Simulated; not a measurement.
# Co2, PBEsol: a self-consistent calculation at fixed positions

Program: an electronic-structure code (development build), plane waves with its own PAW datasets. The cell is a known structure type with other elements put in, at an estimated volume. It was generated, and needn't be a real material.

## Input

Lengths are in Å, energies in eV and positions fractional. Keys for the starting density, mixing and convergence are left out.

```yaml
crystal:
  lattice:
    - [2.89233492, 0.0, 0.0]
    - [0.0, 2.89233492, 0.0]
    - [0.0, 0.0, 2.89233492]
  atoms:
    - { symbol: Co, position: [0.0, 0.0, 0.0], spin: 2.98, spin_axis: [-0.50388, 0.77376, 0.38394] }
    - { symbol: Co, position: [0.5, 0.5, 0.5], spin: 2.98, spin_axis: [0.01746, -0.14387, -0.98944] }
kpoints:
  mp_grid: { grid: [6, 6, 6], shift: [0.0, 0.0, 0.0] }
magnetization:
  noncollinear: true
  spin_orbit: false
scf:
  occupations: { method: fermi_dirac, width: 0.0392 }
hamiltonian:
  pseudopotentials: { kind: paw }
  xc: pbesol
basis:
  ecutwfc: 420
```

## Result

The moments were held by a constraint that the input above leaves out: spin_locking {"lock_directions": true}.

- Free energy: -10184.9080 eV per cell, -5092.4540 eV per atom (its zero depends on the PAW datasets)
- Energy extrapolated to zero smearing: -10184.8973 eV per cell
- Valence electrons: 34
- k-points at the start of the run: 20
- Spin: spinor wavefunctions
- Total spin moment of the cell: about (-0.6, 0.8, -0.8) μB

Electrons near each atom are the smooth valence density's integral over a sphere (radii in Å: Co 1.39). The spheres may overlap, only waves up to 11 Å⁻¹ are summed, and the values aren't ionic charges. The spin moments are the program's own, under a smooth weight round each atom that overlaps its neighbours', so an atom can show some of a neighbour's spin and they needn't add up to the total.

| Atom | Electrons | Spin moment (x, y, z), μB |
|---|---|---|
| Co 1 | 16.56 | -0.61, 0.94, 0.46 |
| Co 2 | 16.56 | 0.02, -0.17, -1.20 |

Long-wave Fourier components of the smooth valence density, as its integral over the cell times exp(-iG·r), in electrons:

| h k l | d, Å | Re | Im |
|---|---|---|---|
| 0 1 1 | 2.045 | 19.4 | 0.00 |
| 0 1 -1 | 2.045 | 19.4 | 0.00 |
| 1 0 1 | 2.045 | 19.4 | 0.00 |
| 1 0 -1 | 2.045 | 19.4 | 0.00 |
| 1 1 0 | 2.045 | 19.4 | 0.00 |
| 1 -1 0 | 2.045 | 19.4 | 0.00 |
| 0 0 2 | 1.446 | 13.5 | 0.00 |
| 0 2 0 | 1.446 | 13.5 | 0.00 |
| 2 0 0 | 1.446 | 13.5 | 0.00 |
| 1 1 2 | 1.181 | 9.85 | 0.00 |
| 1 1 -2 | 1.181 | 9.85 | 0.00 |
| 1 2 1 | 1.181 | 9.85 | 0.00 |
| 1 2 -1 | 1.181 | 9.85 | 0.00 |
| 1 -2 1 | 1.181 | 9.85 | 0.00 |
